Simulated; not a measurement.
# Ho2Nb2O8, PBE: a self-consistent calculation at fixed positions

Program: an electronic-structure code (development build), plane waves with its own PAW datasets. The cell is strained, with displaced atoms. It was generated, and needn't be a real material.

## Input

Lengths are in Å, energies in eV and positions fractional. Keys for the starting density, mixing and convergence are left out.

```yaml
crystal:
  lattice:
    - [-0.375054, -0.044554, 5.087493]
    - [5.322249, -0.005117, 0.031533]
    - [2.46831, 5.38853, 2.510834]
  atoms:
    - { symbol: Ho, position: [0.915657, 0.099936, 0.226887] }
    - { symbol: Ho, position: [0.095879, 0.841702, 0.756481] }
    - { symbol: Nb, position: [0.363677, 0.600209, 0.297247] }
    - { symbol: Nb, position: [0.643037, 0.368915, 0.716917] }
    - { symbol: O, position: [0.482167, 0.290489, 0.444701] }
    - { symbol: O, position: [0.072417, 0.785736, 0.440954] }
    - { symbol: O, position: [0.500262, 0.726507, 0.537228] }
    - { symbol: O, position: [0.907958, 0.208262, 0.572431] }
    - { symbol: O, position: [0.821058, 0.467402, 0.917438] }
    - { symbol: O, position: [0.289443, 0.121193, 0.925911] }
    - { symbol: O, position: [0.219909, 0.56225, 0.064789] }
    - { symbol: O, position: [0.74428, 0.881589, 0.084637] }
kpoints:
  mp_grid: { grid: [4, 4, 4], shift: [0.5, 0.0, 0.0] }
magnetization:
  spin_polarized: false
scf:
  occupations: { method: fermi_dirac }
  lower_state_search: "off"
hamiltonian:
  pseudopotentials: { kind: paw }
  xc: pbe
basis:
  ecutwfc: 420
```

## Result

- Free energy: -36291.4046 eV per cell, -3024.2837 eV per atom (its zero depends on the PAW datasets)
- Energy extrapolated to zero smearing: -36290.6846 eV per cell
- Valence electrons: 116
- k-points at the start of the run: 32
- Spin: not polarised

Electrons near each atom are the smooth valence density's integral over a sphere (radii in Å: Ho 1.40, Nb 1.40, O 0.95). The spheres may overlap, only waves up to 11 Å⁻¹ are summed, and the values aren't ionic charges.

| Atom | Electrons |
|---|---|
| Ho 1 | 19.22 |
| Ho 2 | 19.22 |
| Nb 3 | 11.99 |
| Nb 4 | 12.02 |
| O 5 | 5.78 |
| O 6 | 5.80 |
| O 7 | 5.70 |
| O 8 | 5.80 |
| O 9 | 5.76 |
| O 10 | 5.79 |
| O 11 | 5.70 |
| O 12 | 5.76 |

Long-wave Fourier components of the smooth valence density, as the integral over the cell of the density times exp(-iG·r), in electrons:

| h k l | d, Å | Re | Im |
|---|---|---|---|
| 0 0 1 | 5.413 | -2.79 | 0.44 |
| 0 1 0 | 4.774 | 6.98 | 4.06 |
| 0 1 1 | 4.761 | -2.62 | -4.63 |
| 1 0 0 | 4.637 | 17.0 | -1.07 |
| 1 0 1 | 4.574 | 11.3 | 1.55 |
| 1 -1 0 | 3.805 | 5.05 | -1.40 |
| 1 1 1 | 3.556 | -7.53 | -1.11 |
| 1 -1 -1 | 3.129 | -39.9 | 9.37 |
| 1 -1 1 | 3.097 | 41.1 | -8.64 |
| 1 1 0 | 2.992 | 39.3 | 6.21 |
| 0 1 -1 | 2.989 | 7.73 | 2.46 |
| 0 1 2 | 2.980 | -12.5 | -6.30 |
| 1 0 -1 | 2.969 | 3.90 | 0.05 |
| 1 1 2 | 2.952 | -34.5 | -7.86 |

This state isn't known to be the ground state. Spin polarisation was switched off, and a magnetic state may lie much lower.
